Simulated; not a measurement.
# LiAl2O6Br, RPBE: a self-consistent calculation at fixed positions

Program: an electronic-structure code (development build), plane waves with its own PAW datasets. The cell is a known structure type with other elements put in, then strained and with its atoms displaced. It was generated, and needn't be a real material.

## Input

Lengths are in Å, energies in eV and positions fractional. Keys for the starting density, mixing and convergence are left out.

```yaml
crystal:
  lattice:
    - [5.308111, 0.032896, 0.040105]
    - [-2.625567, 4.533154, -0.019304]
    - [0.056278, 0.001213, 7.446022]
  atoms:
    - { symbol: Li, position: [0.970993, 0.994323, 0.983725] }
    - { symbol: Al, position: [0.326266, 0.669389, 0.995985] }
    - { symbol: Al, position: [0.685935, 0.340249, 0.984403] }
    - { symbol: O, position: [0.014573, 0.657252, 0.138442] }
    - { symbol: O, position: [0.376028, 0.387241, 0.139911] }
    - { symbol: O, position: [0.649587, 0.998309, 0.110355] }
    - { symbol: O, position: [0.361932, 0.987874, 0.855638] }
    - { symbol: O, position: [0.627815, 0.666586, 0.867234] }
    - { symbol: O, position: [0.992375, 0.372226, 0.859033] }
    - { symbol: Br, position: [0.986937, 0.003703, 0.500528] }
kpoints:
  mp_grid: { grid: [4, 4, 3], shift: [0.0, 0.0, 0.0] }
magnetization:
  spin_polarized: false
scf:
  occupations: { method: fermi_dirac, width: 0.0726 }
  lower_state_search: "off"
hamiltonian:
  pseudopotentials: { kind: paw }
  xc: rpbe
basis:
  ecutwfc: 420
```

## Result

- Free energy: -7485.5232 eV per cell, -748.5523 eV per atom (its zero depends on the PAW datasets)
- Energy extrapolated to zero smearing: -7485.3501 eV per cell
- Valence electrons: 52
- k-points at the start of the run: 26
- Spin: not polarised

Electrons near each atom are the smooth valence density's integral over a sphere (radii in Å: Li 1.40, Al 1.40, O 0.95, Br 1.40). The spheres may overlap, only waves up to 11 Å⁻¹ are summed, and the values aren't ionic charges.

| Atom | Electrons |
|---|---|
| Li 1 | 3.28 |
| Al 2 | 3.61 |
| Al 3 | 3.05 |
| O 4 | 5.47 |
| O 5 | 5.43 |
| O 6 | 5.52 |
| O 7 | 5.48 |
| O 8 | 5.51 |
| O 9 | 5.58 |
| Br 10 | 5.62 |

Long-wave Fourier components of the smooth valence density, as its integral over the cell times exp(-iG·r), in electrons:

| h k l | d, Å | Re | Im |
|---|---|---|---|
| 0 0 1 | 7.445 | 23.7 | 1.30 |
| 1 0 0 | 4.609 | 2.31 | 0.92 |
| 1 -1 0 | 4.560 | 1.75 | 2.57 |
| 0 1 0 | 4.549 | 2.80 | 2.26 |
| 1 0 1 | 3.943 | -5.64 | 0.65 |
| 1 -1 1 | 3.911 | -6.16 | 0.14 |
| 1 0 -1 | 3.896 | -4.77 | 1.11 |
| 0 1 1 | 3.882 | -3.90 | 3.14 |
| 0 1 -1 | 3.882 | -4.05 | 0.40 |
| 1 -1 -1 | 3.866 | -4.35 | 3.06 |
| 0 0 2 | 3.723 | 4.05 | 0.62 |
| 1 0 2 | 2.915 | 3.38 | 2.42 |
| 1 -1 2 | 2.902 | 3.47 | 1.13 |
| 0 1 2 | 2.881 | 5.50 | 0.80 |

This state isn't known to be the ground state.
